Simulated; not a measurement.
# Cl8Ag2Pd2, r2SCAN +U: a self-consistent calculation at fixed positions

Program: an electronic-structure code (development build), plane waves with its own PAW datasets. The cell is a known structure type with other elements put in, then strained and with its atoms displaced. It was generated, and needn't be a real material.

## Input

Lengths are in Å, energies in eV and positions fractional. Keys for the starting density, mixing and convergence are left out.

```yaml
crystal:
  lattice:
    - [0.01044, 4.099412, -0.038938]
    - [3.087551, -2.094159, 5.513048]
    - [10.242865, 2.12782, -5.527891]
  atoms:
    - { symbol: Cl, position: [0.386435, 0.113637, 0.135121] }
    - { symbol: Cl, position: [0.804295, 0.396552, 0.322431] }
    - { symbol: Cl, position: [0.791394, 0.839094, 0.84146] }
    - { symbol: Cl, position: [0.243968, 0.656726, 0.644332] }
    - { symbol: Cl, position: [0.182458, 0.302574, 0.906609] }
    - { symbol: Cl, position: [0.342013, 0.197726, 0.600652] }
    - { symbol: Cl, position: [0.776875, 0.68589, 0.105071] }
    - { symbol: Cl, position: [0.723065, 0.832629, 0.414372] }
    - { symbol: Ag, position: [0.719197, 0.21632, 0.763261] }
    - { symbol: Ag, position: [0.240788, 0.748075, 0.259311] }
    - { symbol: Pd, position: [0.020525, 0.041287, 0.003258] }
    - { symbol: Pd, position: [0.536642, 0.51813, 0.495291] }
kpoints:
  mp_grid: { grid: [5, 3, 2], shift: [0.5, 0.0, 0.5] }
magnetization:
  spin_polarized: false
scf:
  occupations: { method: cold, width: 0.0842 }
  lower_state_search: "off"
hamiltonian:
  pseudopotentials: { kind: paw }
  xc: r2scan
  hubbard:
    projectors: all-electron-ortho-atomic
    sites: [{ species: Ag, l: d, u_eff: 7.72 }]
basis:
  ecutwfc: 500
```

## Result

- Free energy: -37851.4641 eV per cell, -3154.2887 eV per atom (its zero depends on the PAW datasets)
- Energy extrapolated to zero smearing: -37851.4650 eV per cell
- Valence electrons: 130
- k-points at the start of the run: 15
- Spin: not polarised

Electrons near each atom are the smooth valence density's integral over a sphere (radii in Å: Cl 1.28, Ag 1.40, Pd 1.40). The spheres may overlap, only waves up to 11 Å⁻¹ are summed, and the values aren't ionic charges.

| Atom | Electrons |
|---|---|
| Cl 1 | 6.18 |
| Cl 2 | 6.19 |
| Cl 3 | 6.11 |
| Cl 4 | 6.16 |
| Cl 5 | 6.52 |
| Cl 6 | 6.18 |
| Cl 7 | 6.14 |
| Cl 8 | 6.26 |
| Ag 9 | 17.84 |
| Ag 10 | 17.94 |
| Pd 11 | 17.54 |
| Pd 12 | 17.36 |

Eigenvalues of the Hubbard occupation matrices (for one spin):

- Ag 9 4d: 0.99 1.00 1.00 1.00 1.00
- Ag 10 4d: 0.99 0.99 1.00 1.00 1.00

Long-wave Fourier components of the smooth valence density, as its integral over the cell times exp(-iG·r), in electrons:

| h k l | d, Å | Re | Im |
|---|---|---|---|
| 0 0 1 | 11.623 | 1.14 | -0.93 |
| 0 1 0 | 6.303 | 3.16 | 0.12 |
| 0 0 2 | 5.811 | -1.73 | 2.76 |
| 0 1 1 | 5.586 | 62.8 | -4.68 |
| 0 1 -1 | 5.496 | 0.91 | -14.2 |
| 0 1 2 | 4.314 | -1.03 | -4.55 |
| 0 1 -2 | 4.232 | -1.53 | -1.42 |
| 0 0 3 | 3.874 | -1.68 | -0.76 |
| 1 -1 1 | 3.865 | -3.10 | 4.99 |
| 1 -1 0 | 3.856 | 7.00 | -3.58 |
| 1 0 1 | 3.840 | 10.9 | -3.79 |
| 1 0 0 | 3.817 | -2.90 | 3.24 |
| 1 -1 2 | 3.504 | 47.3 | 3.25 |
| 1 0 2 | 3.497 | -13.0 | 5.26 |

This state isn't known to be the ground state.
